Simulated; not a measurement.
# NaBiF3, r2SCAN: a self-consistent calculation at fixed positions

Program: an electronic-structure code (development build), plane waves with its own PAW datasets. The cell is a known structure type with other elements put in, at an estimated volume, with no exact symmetry. It was generated, and needn't be a real material.

## Input

Lengths are in Å, energies in eV and positions fractional. Keys for the starting density, mixing and convergence are left out.

```yaml
crystal:
  lattice:
    - [4.0000162, 0.00755911, -0.06672436]
    - [0.00755911, 3.96847118, 0.02251562]
    - [-0.06672436, 0.02251562, 3.92752843]
  atoms:
    - { symbol: Na, position: [0.497154, 0.484716, 0.494701] }
    - { symbol: Bi, position: [0.985509, 0.056333, 0.042402] }
    - { symbol: F, position: [0.543241, 0.978601, 0.015304] }
    - { symbol: F, position: [0.977666, 0.521875, 0.971591] }
    - { symbol: F, position: [0.016704, 0.011241, 0.538924] }
kpoints:
  mp_grid: { grid: [5, 5, 5], shift: [0.0, 0.5, 0.5] }
magnetization:
  spin_polarized: false
scf:
  occupations: { method: fermi_dirac }
  lower_state_search: "off"
hamiltonian:
  pseudopotentials: { kind: paw }
  xc: r2scan
basis:
  ecutwfc: 500
```

## Result

- Free energy: -16322.6048 eV per cell, -3264.5210 eV per atom (its zero depends on the PAW datasets)
- Energy extrapolated to zero smearing: -16322.5764 eV per cell
- Valence electrons: 45
- k-points at the start of the run: 63
- Spin: not polarised

Electrons near each atom are the smooth valence density's integral over a sphere (radii in Å: Na 1.40, Bi 1.40, F 0.96). The spheres may overlap, only waves up to 11 Å⁻¹ are summed, and the values aren't ionic charges.

| Atom | Electrons |
|---|---|
| Na 1 | 8.37 |
| Bi 2 | 14.08 |
| F 3 | 6.97 |
| F 4 | 6.94 |
| F 5 | 6.94 |

Long-wave Fourier components of the smooth valence density, as its integral over the cell times exp(-iG·r), in electrons:

| h k l | d, Å | Re | Im |
|---|---|---|---|
| 1 0 0 | 3.998 | 8.87 | 2.54 |
| 0 1 0 | 3.968 | 8.11 | -2.94 |
| 0 0 1 | 3.926 | 8.38 | -0.94 |
| 1 0 -1 | 2.850 | 8.34 | 2.43 |
| 1 1 0 | 2.822 | 8.22 | -1.48 |
| 1 -1 0 | 2.811 | 8.48 | 3.01 |
| 0 1 1 | 2.807 | 7.34 | -1.82 |
| 0 1 -1 | 2.775 | 8.64 | 1.73 |
| 1 0 1 | 2.755 | 8.62 | 4.28 |
| 1 -1 -1 | 2.321 | -15.0 | 4.37 |
| 1 1 -1 | 2.309 | -13.9 | 0.20 |
| 1 1 1 | 2.275 | -14.0 | -1.63 |
| 1 -1 1 | 2.252 | -12.7 | 2.58 |
| 2 0 0 | 1.999 | 21.1 | -0.91 |

This state isn't known to be the ground state.
